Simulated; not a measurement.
# RbTl4Ag3, PBE: a self-consistent calculation at fixed positions

Program: an electronic-structure code (development build), plane waves with its own PAW datasets. The cell is a known structure type with other elements put in, at an estimated volume. It was generated, and needn't be a real material.

## Input

Lengths are in Å, energies in eV and positions fractional. Keys for the starting density, mixing and convergence are left out.

```yaml
crystal:
  lattice:
    - [4.530428, 0.0, 0.0]
    - [-2.265214, 3.923469, 0.0]
    - [-2.265214, 1.307823, 12.467312]
  atoms:
    - { symbol: Rb, position: [0.5, 0.5, 0.5] }
    - { symbol: Tl, position: [0.08647, 0.91353, 0.25941] }
    - { symbol: Tl, position: [0.91353, 0.08647, 0.74059] }
    - { symbol: Tl, position: [0.30242, 0.69758, 0.90726] }
    - { symbol: Tl, position: [0.69758, 0.30242, 0.09274] }
    - { symbol: Ag, position: [0.231, 0.769, 0.693] }
    - { symbol: Ag, position: [0.769, 0.231, 0.307] }
    - { symbol: Ag, position: [0.0, 0.0, 0.0] }
kpoints:
  mp_grid: { grid: [5, 5, 2], shift: [0.5, 0.5, 0.5] }
magnetization:
  spin_polarized: false
scf:
  occupations: { method: fermi_dirac, width: 0.0653 }
  lower_state_search: "off"
hamiltonian:
  pseudopotentials: { kind: paw }
  xc: pbe
basis:
  ecutwfc: 420
```

## Result

- Free energy: -71813.4670 eV per cell, -8976.6834 eV per atom (its zero depends on the PAW datasets)
- Energy extrapolated to zero smearing: -71813.4375 eV per cell
- Valence electrons: 118
- k-points at the start of the run: 15
- Spin: not polarised

Electrons near each atom are the smooth valence density's integral over a sphere (radii in Å: Rb 1.40, Tl 1.40, Ag 1.40). The spheres may overlap, only waves up to 11 Å⁻¹ are summed, and the values aren't ionic charges.

| Atom | Electrons |
|---|---|
| Rb 1 | 7.47 |
| Tl 2 | 11.38 |
| Tl 3 | 11.38 |
| Tl 4 | 11.35 |
| Tl 5 | 11.35 |
| Ag 6 | 18.21 |
| Ag 7 | 18.21 |
| Ag 8 | 18.12 |

Long-wave Fourier components of the smooth valence density, as its integral over the cell times exp(-iG·r), in electrons:

| h k l | d, Å | Re | Im |
|---|---|---|---|
| 0 0 1 | 12.467 | 16.4 | 0.00 |
| 0 0 2 | 6.234 | -14.7 | 0.00 |
| 0 0 3 | 4.156 | 36.2 | 0.00 |
| 0 1 0 | 3.902 | 22.0 | 0.00 |
| 1 0 0 | 3.902 | 22.0 | 0.00 |
| 1 -1 -1 | 3.902 | 22.0 | 0.00 |
| 0 1 1 | 3.840 | -14.0 | 0.00 |
| 1 0 -1 | 3.840 | -14.0 | 0.00 |
| 1 -1 0 | 3.840 | -14.0 | 0.00 |
| 1 0 1 | 3.618 | 39.3 | 0.00 |
| 1 -1 -2 | 3.618 | 39.3 | 0.00 |
| 0 1 -1 | 3.618 | 39.3 | 0.00 |
| 1 0 -2 | 3.474 | -5.74 | 0.00 |
| 1 -1 1 | 3.474 | -5.75 | 0.00 |

This state isn't known to be the ground state.
